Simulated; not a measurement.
# Ru8Na8O16, r2SCAN: a self-consistent calculation at fixed positions

Program: an electronic-structure code (development build), plane waves with its own PAW datasets. The cell is a slab in vacuum. It was generated, and needn't be a real material.

## Input

Lengths are in Å, energies in eV and positions fractional. Keys for the starting density, mixing and convergence are left out.

```yaml
crystal:
  lattice:
    - [3.051222, 0.0, 0.0]
    - [1.491993, 2.617756, 0.0]
    - [0.0, 0.0, 54.770515]
  atoms:
    - { symbol: Ru, position: [0.341711, 0.468062, 0.038635], spin: 2.0 }
    - { symbol: Ru, position: [0.018455, 0.257734, 0.134763], spin: 2.0 }
    - { symbol: Ru, position: [0.76205, 0.901661, 0.232922], spin: 2.0 }
    - { symbol: Ru, position: [0.342398, 0.756715, 0.332402], spin: 2.0 }
    - { symbol: Ru, position: [0.976045, 0.496213, 0.439682], spin: 2.0 }
    - { symbol: Ru, position: [0.640441, 0.281076, 0.532552], spin: 2.0 }
    - { symbol: Ru, position: [0.419417, 0.888195, 0.630698], spin: 2.0 }
    - { symbol: Ru, position: [0.947427, 0.787457, 0.731799], spin: 2.0 }
    - { symbol: Na, position: [0.725735, 0.749745, 0.084407] }
    - { symbol: Na, position: [0.396966, 0.593305, 0.186389] }
    - { symbol: Na, position: [0.028765, 0.287424, 0.279609] }
    - { symbol: Na, position: [0.566017, 0.099482, 0.385297] }
    - { symbol: Na, position: [0.324313, 0.887494, 0.485603] }
    - { symbol: Na, position: [0.026115, 0.608493, 0.582439] }
    - { symbol: Na, position: [0.577368, 0.399935, 0.679684] }
    - { symbol: Na, position: [0.298412, 0.118022, 0.783606] }
    - { symbol: O, position: [0.020024, 0.091139, 0.051827] }
    - { symbol: O, position: [0.635296, 0.887341, 0.153733] }
    - { symbol: O, position: [0.338679, 0.620667, 0.256898] }
    - { symbol: O, position: [0.053169, 0.345196, 0.355088] }
    - { symbol: O, position: [0.651015, 0.158509, 0.454374] }
    - { symbol: O, position: [0.316801, 0.911239, 0.557995] }
    - { symbol: O, position: [0.928933, 0.775173, 0.653195] }
    - { symbol: O, position: [0.712231, 0.393214, 0.75238] }
    - { symbol: O, position: [0.730265, 0.693011, 0.014318] }
    - { symbol: O, position: [0.351089, 0.421532, 0.11453] }
    - { symbol: O, position: [0.029203, 0.294642, 0.213563] }
    - { symbol: O, position: [0.701598, 0.010454, 0.31729] }
    - { symbol: O, position: [0.306226, 0.735939, 0.413716] }
    - { symbol: O, position: [0.005256, 0.496219, 0.509892] }
    - { symbol: O, position: [0.737779, 0.237807, 0.613625] }
    - { symbol: O, position: [0.406659, 0.004127, 0.71025] }
kpoints:
  mp_grid: { grid: [7, 7, 1], shift: [0.5, 0.5, 0.0] }
magnetization:
  spin_polarized: true
scf:
  occupations: { method: gaussian, width: 0.0572 }
hamiltonian:
  pseudopotentials: { kind: paw }
  xc: r2scan
basis:
  ecutwfc: 500
```

## Result

- Free energy: -68120.5172 eV per cell, -2128.7662 eV per atom (its zero depends on the PAW datasets)
- Energy extrapolated to zero smearing: -68120.5091 eV per cell
- Valence electrons: 296
- k-points at the start of the run: 25
- Spin: collinear

Electrons near each atom are the smooth valence density's integral over a sphere (radii in Å: Ru 1.40, Na 1.40, O 0.95). The spheres may overlap, only waves up to 11 Å⁻¹ are summed, and the values aren't ionic charges. The spin moments are the program's own, from other spheres that don't overlap.

| Atom | Electrons | Spin moment, μB |
|---|---|---|
| Ru 1 | 15.93 | 0.10 |
| Ru 2 | 16.06 | 0.49 |
| Ru 3 | 15.46 | 0.50 |
| Ru 4 | 15.88 | 0.63 |
| Ru 5 | 15.69 | 0.56 |
| Ru 6 | 15.10 | 0.57 |
| Ru 7 | 15.81 | 0.56 |
| Ru 8 | 15.59 | 0.58 |
| Na 9 | 8.44 | 0.00 |
| Na 10 | 8.53 | 0.00 |
| Na 11 | 8.67 | 0.00 |
| Na 12 | 8.53 | 0.00 |
| Na 13 | 8.70 | 0.00 |
| Na 14 | 8.67 | 0.00 |
| Na 15 | 8.60 | 0.00 |
| Na 16 | 8.35 | 0.00 |
| O 17 | 5.95 | 0.02 |
| O 18 | 5.78 | 0.08 |
| O 19 | 5.73 | 0.04 |
| O 20 | 5.71 | 0.11 |
| O 21 | 5.88 | 0.10 |
| O 22 | 5.65 | 0.02 |
| O 23 | 5.78 | 0.14 |
| O 24 | 5.75 | 0.07 |
| O 25 | 5.50 | 0.09 |
| O 26 | 5.88 | 0.11 |
| O 27 | 5.80 | 0.04 |
| O 28 | 5.89 | 0.12 |
| O 29 | 5.64 | 0.13 |
| O 30 | 5.73 | 0.04 |
| O 31 | 5.81 | 0.08 |
| O 32 | 5.75 | 0.10 |

Long-wave Fourier components of the smooth valence density, as the integral over the cell of the density times exp(-iG·r), in electrons:

| h k l | d, Å | Re | Im |
|---|---|---|---|
| 0 0 1 | 54.770 | -56.5 | -42.7 |
| 0 0 2 | 27.385 | -13.2 | -57.6 |
| 0 0 3 | 18.257 | 12.3 | -33.4 |
| 0 0 4 | 13.693 | 16.6 | -8.49 |
| 0 0 5 | 10.954 | -2.91 | -4.54 |
| 0 0 6 | 9.128 | -8.88 | -8.75 |
| 0 0 7 | 7.824 | -3.85 | -25.5 |
| 0 0 8 | 6.846 | 14.6 | -9.75 |
| 0 0 9 | 6.086 | 16.3 | -4.83 |
| 0 0 10 | 5.477 | -38.8 | -54.5 |
| 0 0 11 | 4.979 | -9.59 | 15.1 |
| 0 0 12 | 4.564 | -17.9 | 3.46 |
| 0 0 13 | 4.213 | -10.4 | -2.12 |
| 0 0 14 | 3.912 | -1.60 | -0.35 |

This state isn't known to be the ground state.
